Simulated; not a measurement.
# In3Co3Cd3, PBE: a self-consistent calculation at fixed positions

Program: an electronic-structure code (development build), plane waves with its own PAW datasets. The cell is a known structure type with other elements put in, then strained and with its atoms displaced. It was generated, and needn't be a real material.

## Input

Lengths are in Å, energies in eV and positions fractional. Keys for the starting density, mixing and convergence are left out.

```yaml
crystal:
  lattice:
    - [7.480733, 0.085153, 0.059881]
    - [-3.666622, 6.271891, 0.035876]
    - [0.031111, 0.039485, 3.874366]
  atoms:
    - { symbol: In, position: [0.249268, 0.021311, 0.024632] }
    - { symbol: In, position: [0.746361, 0.763705, 0.987204] }
    - { symbol: In, position: [0.99473, 0.277873, 0.010477] }
    - { symbol: Co, position: [0.007534, 0.006571, 0.494257] }
    - { symbol: Co, position: [0.350403, 0.672485, 0.004689] }
    - { symbol: Co, position: [0.68753, 0.347813, 0.983768] }
    - { symbol: Cd, position: [0.569265, 0.006499, 0.486093] }
    - { symbol: Cd, position: [0.406662, 0.396804, 0.504926] }
    - { symbol: Cd, position: [0.992697, 0.584709, 0.500819] }
kpoints:
  mp_grid: { grid: [3, 3, 5], shift: [0.0, 0.0, 0.0] }
magnetization:
  spin_polarized: false
scf:
  occupations: { method: fermi_dirac }
  lower_state_search: "off"
hamiltonian:
  pseudopotentials: { kind: paw }
  xc: pbe
basis:
  ecutwfc: 420
```

## Result

- Free energy: -56932.1916 eV per cell, -6325.7991 eV per atom (its zero depends on the PAW datasets)
- Energy extrapolated to zero smearing: -56932.0294 eV per cell
- Valence electrons: 150
- k-points at the start of the run: 23
- Spin: not polarised

Electrons near each atom are the smooth valence density's integral over a sphere (radii in Å: In 1.40, Co 1.39, Cd 1.40). The spheres may overlap, only waves up to 11 Å⁻¹ are summed, and the values aren't ionic charges.

| Atom | Electrons |
|---|---|
| In 1 | 11.52 |
| In 2 | 11.48 |
| In 3 | 11.51 |
| Co 4 | 16.56 |
| Co 5 | 16.24 |
| Co 6 | 16.33 |
| Cd 7 | 18.65 |
| Cd 8 | 18.67 |
| Cd 9 | 18.70 |

Long-wave Fourier components of the smooth valence density, as its integral over the cell times exp(-iG·r), in electrons:

| h k l | d, Å | Re | Im |
|---|---|---|---|
| 1 0 0 | 6.500 | -1.91 | -0.08 |
| 1 -1 0 | 6.371 | -2.91 | -2.21 |
| 0 1 0 | 6.312 | -2.47 | -3.44 |
| 0 0 1 | 3.873 | -5.32 | -1.57 |
| 2 -1 0 | 3.739 | 13.9 | -17.2 |
| 1 1 0 | 3.704 | 7.88 | 5.08 |
| 1 -2 0 | 3.632 | 18.4 | 8.88 |
| 1 0 1 | 3.363 | -10.2 | 3.27 |
| 0 1 1 | 3.332 | -9.98 | -1.43 |
| 1 -1 1 | 3.314 | -6.41 | 6.05 |
| 1 -1 -1 | 3.305 | -8.90 | 3.87 |
| 1 0 -1 | 3.293 | -4.77 | 4.22 |
| 0 1 -1 | 3.272 | -10.5 | 6.25 |
| 2 0 0 | 3.250 | 20.4 | 5.59 |

This state isn't known to be the ground state.
